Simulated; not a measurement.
# PtCoF6, r2SCAN: a self-consistent calculation at fixed positions

Program: an electronic-structure code (development build), plane waves with its own PAW datasets. The cell is strained, with displaced atoms. It was generated, and needn't be a real material.

## Input

Lengths are in Å, energies in eV and positions fractional. Keys for the starting density, mixing and convergence are left out.

```yaml
crystal:
  lattice:
    - [4.878274, -0.026065, 0.128072]
    - [-2.461711, 4.163867, -0.130777]
    - [0.13296, -2.838171, 4.613749]
  atoms:
    - { symbol: Pt, position: [0.99353, 0.984159, 0.990344] }
    - { symbol: Co, position: [0.50201, 0.004616, 0.506692] }
    - { symbol: F, position: [0.234401, 0.891484, 0.754819] }
    - { symbol: F, position: [0.865844, 0.110117, 0.749128] }
    - { symbol: F, position: [0.620741, 0.488226, 0.742889] }
    - { symbol: F, position: [0.769635, 0.128396, 0.237826] }
    - { symbol: F, position: [0.119053, 0.888593, 0.2663] }
    - { symbol: F, position: [0.366742, 0.511505, 0.248187] }
kpoints:
  mp_grid: { grid: [5, 5, 4], shift: [0.0, 0.5, 0.5] }
magnetization:
  spin_polarized: true
scf:
  occupations: { method: fermi_dirac }
hamiltonian:
  pseudopotentials: { kind: paw }
  xc: r2scan
basis:
  ecutwfc: 500
```

## Result

- Free energy: -22522.3546 eV per cell, -2815.2943 eV per atom (its zero depends on the PAW datasets)
- Energy extrapolated to zero smearing: -22522.3538 eV per cell
- Valence electrons: 77
- k-points at the start of the run: 50
- Spin: collinear
- Total spin moment of the cell: about 3.0 μB

Electrons near each atom are the smooth valence density's integral over a sphere (radii in Å: Pt 1.40, Co 1.39, F 0.96). The spheres may overlap, only waves up to 11 Å⁻¹ are summed, and the values aren't ionic charges. The spin moments are the program's own, from other spheres that don't overlap.

| Atom | Electrons | Spin moment, μB |
|---|---|---|
| Pt 1 | 18.40 | 0.03 |
| Co 2 | 17.42 | 2.45 |
| F 3 | 6.96 | 0.04 |
| F 4 | 6.79 | 0.03 |
| F 5 | 6.87 | 0.05 |
| F 6 | 6.89 | 0.04 |
| F 7 | 6.76 | 0.03 |
| F 8 | 6.82 | 0.05 |

Long-wave Fourier components of the smooth valence density, as the integral over the cell of the density times exp(-iG·r), in electrons:

| h k l | d, Å | Re | Im |
|---|---|---|---|
| 0 0 1 | 4.563 | -0.79 | 1.43 |
| 1 0 0 | 4.034 | 0.53 | 0.75 |
| 0 1 -1 | 4.006 | -1.21 | -0.85 |
| 1 -1 0 | 3.965 | 0.64 | -0.99 |
| 1 -1 1 | 3.693 | 32.0 | 0.99 |
| 1 0 -1 | 3.526 | 30.0 | 1.43 |
| 0 1 0 | 3.500 | 31.0 | 0.30 |
| 1 0 1 | 2.687 | 16.6 | -0.04 |
| 0 1 -2 | 2.681 | 17.7 | -0.11 |
| 1 -1 -1 | 2.582 | 14.3 | 0.17 |
| 2 -1 0 | 2.437 | 5.99 | -0.91 |
| 1 -2 1 | 2.416 | 5.72 | -1.06 |
| 1 1 -1 | 2.396 | 7.59 | 1.21 |
| 1 -1 2 | 2.363 | -2.25 | 1.28 |

This state isn't known to be the ground state.
